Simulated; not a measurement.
# Au2Sr2Bi4, BLYP: a self-consistent calculation at fixed positions

Program: an electronic-structure code (development build), plane waves with its own PAW datasets. The cell is a known structure type with other elements put in, at an estimated volume. It was generated, and needn't be a real material.

## Input

Lengths are in Å, energies in eV and positions fractional. Keys for the starting density, mixing and convergence are left out.

```yaml
crystal:
  lattice:
    - [2.171967, 3.761952, 0.0]
    - [-2.171967, 3.761952, 0.0]
    - [0.0, 0.0, 15.017601]
  atoms:
    - { symbol: Au, position: [0.3333, 0.3334, 0.25] }
    - { symbol: Au, position: [0.6666, 0.6667, 0.75] }
    - { symbol: Sr, position: [0.0, 0.0, 0.0] }
    - { symbol: Sr, position: [0.0, 0.0, 0.5] }
    - { symbol: Bi, position: [0.3333, 0.3334, 0.0816] }
    - { symbol: Bi, position: [0.6666, 0.6667, 0.5816] }
    - { symbol: Bi, position: [0.3333, 0.3334, 0.4184] }
    - { symbol: Bi, position: [0.6667, 0.6667, 0.9184] }
kpoints:
  mp_grid: { grid: [5, 5, 2], shift: [0.0, 0.0, 0.0] }
magnetization:
  spin_polarized: false
scf:
  occupations: { method: fermi_dirac }
  lower_state_search: "off"
hamiltonian:
  pseudopotentials: { kind: paw }
  xc: blyp
basis:
  ecutwfc: 420
```

## Result

- Free energy: -83157.5894 eV per cell, -10394.6987 eV per atom (its zero depends on the PAW datasets)
- Energy extrapolated to zero smearing: -83157.4790 eV per cell
- Valence electrons: 118
- k-points at the start of the run: 26
- Spin: not polarised

Electrons near each atom are the smooth valence density's integral over a sphere (radii in Å: Au 1.40, Sr 1.40, Bi 1.40). The spheres may overlap, only waves up to 11 Å⁻¹ are summed, and the values aren't ionic charges.

| Atom | Electrons |
|---|---|
| Au 1 | 17.92 |
| Au 2 | 17.92 |
| Sr 3 | 8.63 |
| Sr 4 | 8.63 |
| Bi 5 | 13.20 |
| Bi 6 | 13.20 |
| Bi 7 | 13.20 |
| Bi 8 | 13.20 |

Long-wave Fourier components of the smooth valence density, as its integral over the cell times exp(-iG·r), in electrons:

| h k l | d, Å | Re | Im |
|---|---|---|---|
| 0 0 2 | 7.509 | 9.72 | 0.00 |
| 1 0 0 | 3.762 | -21.6 | -0.01 |
| 0 1 0 | 3.762 | -21.6 | 0.01 |
| 1 1 0 | 3.762 | -21.6 | 0.00 |
| 0 0 4 | 3.754 | 22.0 | 0.00 |
| 1 0 1 | 3.649 | -39.6 | -0.01 |
| 1 0 -1 | 3.649 | 39.6 | 0.01 |
| 0 1 1 | 3.649 | -39.6 | 0.01 |
| 0 1 -1 | 3.649 | 39.6 | -0.01 |
| 1 1 1 | 3.649 | 39.6 | 0.00 |
| 1 1 -1 | 3.649 | -39.6 | 0.01 |
| 1 0 2 | 3.363 | 14.2 | 0.01 |
| 1 0 -2 | 3.363 | 14.2 | 0.00 |
| 0 1 2 | 3.363 | 14.2 | 0.00 |

This state isn't known to be the ground state.
